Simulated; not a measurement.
# Ni8P4Yb2, PBE: a self-consistent calculation at fixed positions

Program: an electronic-structure code (development build), plane waves with its own PAW datasets. The cell is disordered. It was generated, and needn't be a real material.

## Input

Lengths are in Å, energies in eV and positions fractional. Keys for the starting density, mixing and convergence are left out.

```yaml
crystal:
  lattice:
    - [5.805209, -0.172468, -0.052891]
    - [0.995515, 5.742802, -0.800294]
    - [-0.098492, 0.339914, 5.9101]
  atoms:
    - { symbol: Ni, position: [0.108582, 0.464731, 0.741101] }
    - { symbol: Ni, position: [0.171383, 0.995488, 0.633545] }
    - { symbol: Ni, position: [0.479064, 0.555012, 0.280868] }
    - { symbol: Ni, position: [0.741185, 0.026099, 0.522405] }
    - { symbol: Ni, position: [0.392136, 0.267917, 0.506376] }
    - { symbol: Ni, position: [0.154826, 0.70679, 0.064868] }
    - { symbol: Ni, position: [0.982784, 0.263628, 0.378361] }
    - { symbol: Ni, position: [0.796904, 0.730841, 0.242885] }
    - { symbol: P, position: [0.123185, 0.604547, 0.41514] }
    - { symbol: P, position: [0.781215, 0.504732, 0.921891] }
    - { symbol: P, position: [0.530233, 0.746917, 0.61933] }
    - { symbol: P, position: [0.507613, 0.770998, 0.98187] }
    - { symbol: Yb, position: [0.831402, 0.065398, 0.968219] }
    - { symbol: Yb, position: [0.314961, 0.194864, 0.053431] }
kpoints:
  mp_grid: { grid: [3, 3, 3], shift: [0.0, 0.5, 0.0] }
magnetization:
  spin_polarized: false
scf:
  occupations: { method: fermi_dirac }
  lower_state_search: "off"
hamiltonian:
  pseudopotentials: { kind: paw }
  xc: pbe
basis:
  ecutwfc: 420
```

## Result

- Free energy: -77330.1085 eV per cell, -5523.5792 eV per atom (its zero depends on the PAW datasets)
- Energy extrapolated to zero smearing: -77329.8649 eV per cell
- Valence electrons: 212
- k-points at the start of the run: 14
- Spin: not polarised

Electrons near each atom are the smooth valence density's integral over a sphere (radii in Å: Ni 1.38, P 1.39, Yb 1.40). The spheres may overlap, only waves up to 11 Å⁻¹ are summed, and the values aren't ionic charges.

| Atom | Electrons |
|---|---|
| Ni 1 | 18.12 |
| Ni 2 | 17.70 |
| Ni 3 | 18.26 |
| Ni 4 | 17.81 |
| Ni 5 | 17.85 |
| Ni 6 | 18.12 |
| Ni 7 | 17.79 |
| Ni 8 | 18.34 |
| P 9 | 5.21 |
| P 10 | 5.06 |
| P 11 | 4.83 |
| P 12 | 5.50 |
| Yb 13 | 22.36 |
| Yb 14 | 22.31 |

Long-wave Fourier components of the smooth valence density, as its integral over the cell times exp(-iG·r), in electrons:

| h k l | d, Å | Re | Im |
|---|---|---|---|
| 0 0 1 | 5.900 | -2.19 | -18.9 |
| 0 1 0 | 5.806 | 11.8 | -19.4 |
| 1 0 0 | 5.749 | 19.0 | -16.1 |
| 1 1 0 | 4.404 | -8.72 | 24.9 |
| 0 1 -1 | 4.313 | -13.4 | -1.58 |
| 1 0 -1 | 4.151 | -7.65 | -18.6 |
| 1 0 1 | 4.085 | 22.2 | 10.5 |
| 0 1 1 | 3.983 | 14.0 | 34.8 |
| 1 -1 0 | 3.826 | 27.5 | 21.9 |
| 1 1 -1 | 3.659 | 7.29 | 12.9 |
| 1 1 1 | 3.413 | 0.42 | 6.87 |
| 1 -1 1 | 3.273 | -11.0 | -32.1 |
| 1 -1 -1 | 3.151 | -5.99 | 17.3 |
| 0 0 2 | 2.950 | 26.6 | -14.4 |

This state isn't known to be the ground state.
